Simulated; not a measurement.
# W3In6, PBE0: a self-consistent calculation at fixed positions

Program: an electronic-structure code (development build), plane waves with its own PAW datasets. The cell is a known structure type with other elements put in, then strained and with its atoms displaced. It was generated, and needn't be a real material.

## Input

Lengths are in Å, energies in eV and positions fractional. Keys for the starting density, mixing and convergence are left out.

```yaml
crystal:
  lattice:
    - [5.230133, -0.041208, 0.002088]
    - [-2.650754, 4.573762, -0.033193]
    - [0.002908, -0.05171, 7.261452]
  atoms:
    - { symbol: W, position: [0.48352, 0.467486, 0.156911] }
    - { symbol: W, position: [0.950085, 0.495202, 0.83212] }
    - { symbol: W, position: [0.50779, 0.014037, 0.487226] }
    - { symbol: In, position: [0.879987, 0.141385, 0.208564] }
    - { symbol: In, position: [0.719765, 0.898476, 0.840692] }
    - { symbol: In, position: [0.829206, 0.681575, 0.484063] }
    - { symbol: In, position: [0.176343, 0.881853, 0.151084] }
    - { symbol: In, position: [0.354536, 0.166048, 0.852831] }
    - { symbol: In, position: [0.09615, 0.327261, 0.507674] }
kpoints:
  mp_grid: { grid: [2, 2, 2], shift: [0, 0, 0] }
magnetization:
  spin_polarized: false
scf:
  occupations: { method: fermi_dirac }
hamiltonian:
  pseudopotentials: { kind: paw }
  xc: pbe0
basis:
  ecutwfc: 420
```

## Result

The hybrid ran on the mesh above. Its free energy and density were then corrected to a 4×4×3 mesh, by adding the change that a PBE run showed between the two meshes.

- Free energy: -64746.1346 eV per cell, -7194.0150 eV per atom (its zero depends on the PAW datasets)
- Valence electrons: 120
- k-points at the start of the run: 8
- Spin: not polarised

Electrons near each atom are the smooth valence density's integral over a sphere (radii in Å: W 1.40, In 1.40). The spheres may overlap, only waves up to 11 Å⁻¹ are summed, and the values aren't ionic charges.

| Atom | Electrons |
|---|---|
| W 1 | 12.26 |
| W 2 | 12.22 |
| W 3 | 12.25 |
| In 4 | 11.95 |
| In 5 | 11.66 |
| In 6 | 11.69 |
| In 7 | 11.88 |
| In 8 | 11.88 |
| In 9 | 11.85 |

Long-wave Fourier components of the smooth valence density, as its integral over the cell times exp(-iG·r), in electrons:

| h k l | d, Å | Re | Im |
|---|---|---|---|
| 0 0 1 | 7.261 | 0.46 | -2.77 |
| 1 -1 0 | 4.566 | 1.77 | -2.37 |
| 0 1 0 | 4.552 | 7.67 | -6.83 |
| 1 0 0 | 4.504 | 5.88 | 5.52 |
| 0 1 -1 | 3.882 | 1.61 | 1.63 |
| 1 -1 1 | 3.879 | 7.88 | -13.2 |
| 1 -1 -1 | 3.852 | 4.22 | -0.23 |
| 1 0 -1 | 3.839 | 1.08 | -5.48 |
| 0 1 1 | 3.833 | 1.05 | -2.95 |
| 1 0 1 | 3.817 | -8.07 | -4.71 |
| 0 0 2 | 3.631 | 1.57 | 5.53 |
| 0 1 -2 | 2.858 | -3.57 | 0.69 |
| 1 -1 2 | 2.852 | -1.52 | -7.06 |
| 1 0 -2 | 2.836 | 6.94 | -1.57 |

This state isn't known to be the ground state.
